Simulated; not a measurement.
# NiZnCdO2, PBE with spin-orbit coupling: a self-consistent calculation at fixed positions

Program: an electronic-structure code (development build), plane waves with its own PAW datasets. The cell is a crystal's, with a point defect. It was generated, and needn't be a real material.

## Input

Lengths are in Å, energies in eV and positions fractional. Keys for the starting density, mixing and convergence are left out.

```yaml
crystal:
  lattice:
    - [3.050321, -0.01069, -0.031674]
    - [-1.534418, 2.497671, 0.048559]
    - [-1.615156, 0.939796, 7.923945]
  atoms:
    - { symbol: Ni, position: [0.971301, 0.987316, 0.000393], spin: 2, spin_axis: [-0.19839, 0.11544, 0.9733] }
    - { symbol: Zn, position: [0.233989, 0.78606, 0.647573] }
    - { symbol: Cd, position: [0.789194, 0.211625, 0.358565] }
    - { symbol: O, position: [0.372193, 0.612556, 0.124113] }
    - { symbol: O, position: [0.603494, 0.351079, 0.868671] }
kpoints:
  mp_grid: { grid: [7, 7, 3], shift: [0.0, 0.5, 0.0] }
magnetization:
  noncollinear: true
  spin_orbit: true
scf:
  occupations: { method: fermi_dirac, width: 0.1006 }
hamiltonian:
  pseudopotentials: { kind: paw_fr }
  xc: pbe
basis:
  ecutwfc: 420
```

## Result

- Free energy: -18548.5645 eV per cell, -3709.7129 eV per atom (its zero depends on the PAW datasets)
- Energy extrapolated to zero smearing: -18548.5241 eV per cell
- Valence electrons: 62
- k-points at the start of the run: 147
- Spin: spinor wavefunctions
- Total spin moment of the cell: about (-0.2, 0.1, 1.1) μB

Electrons near each atom are the smooth valence density's integral over a sphere (radii in Å: Ni 1.38, Zn 1.40, Cd 1.40, O 0.95). The spheres may overlap, only waves up to 11 Å⁻¹ are summed, and the values aren't ionic charges. The spin moments are the program's own, under a smooth weight round each atom that overlaps its neighbours', so an atom can show some of a neighbour's spin and they needn't add up to the total.

| Atom | Electrons | Spin moment (x, y, z), μB |
|---|---|---|
| Ni 1 | 18.23 | -0.18, 0.10, 0.88 |
| Zn 2 | 11.04 | 0.00, 0.00, 0.01 |
| Cd 3 | 18.80 | 0.00, 0.00, 0.01 |
| O 4 | 5.64 | -0.03, 0.02, 0.17 |
| O 5 | 5.60 | -0.03, 0.02, 0.15 |

Long-wave Fourier components of the smooth valence density, as its integral over the cell times exp(-iG·r), in electrons:

| h k l | d, Å | Re | Im |
|---|---|---|---|
| 0 0 1 | 7.894 | 6.60 | -5.36 |
| 0 0 2 | 3.947 | 8.88 | 6.03 |
| 0 0 3 | 2.631 | 24.6 | -3.34 |
| 1 -1 -1 | 2.603 | 11.6 | -2.87 |
| 1 0 0 | 2.577 | 10.1 | 5.75 |
| 1 0 -1 | 2.536 | -5.36 | 1.15 |
| 1 -1 0 | 2.531 | -5.12 | 4.31 |
| 0 1 0 | 2.471 | 11.4 | -3.55 |
| 0 1 1 | 2.451 | -4.67 | 2.88 |
| 1 -1 -2 | 2.416 | 15.9 | 4.56 |
| 1 0 1 | 2.372 | 16.4 | -2.60 |
| 1 0 -2 | 2.279 | 32.4 | 0.23 |
| 0 1 -1 | 2.275 | 15.5 | 3.42 |
| 1 -1 1 | 2.255 | 32.1 | 1.23 |

This state isn't known to be the ground state.
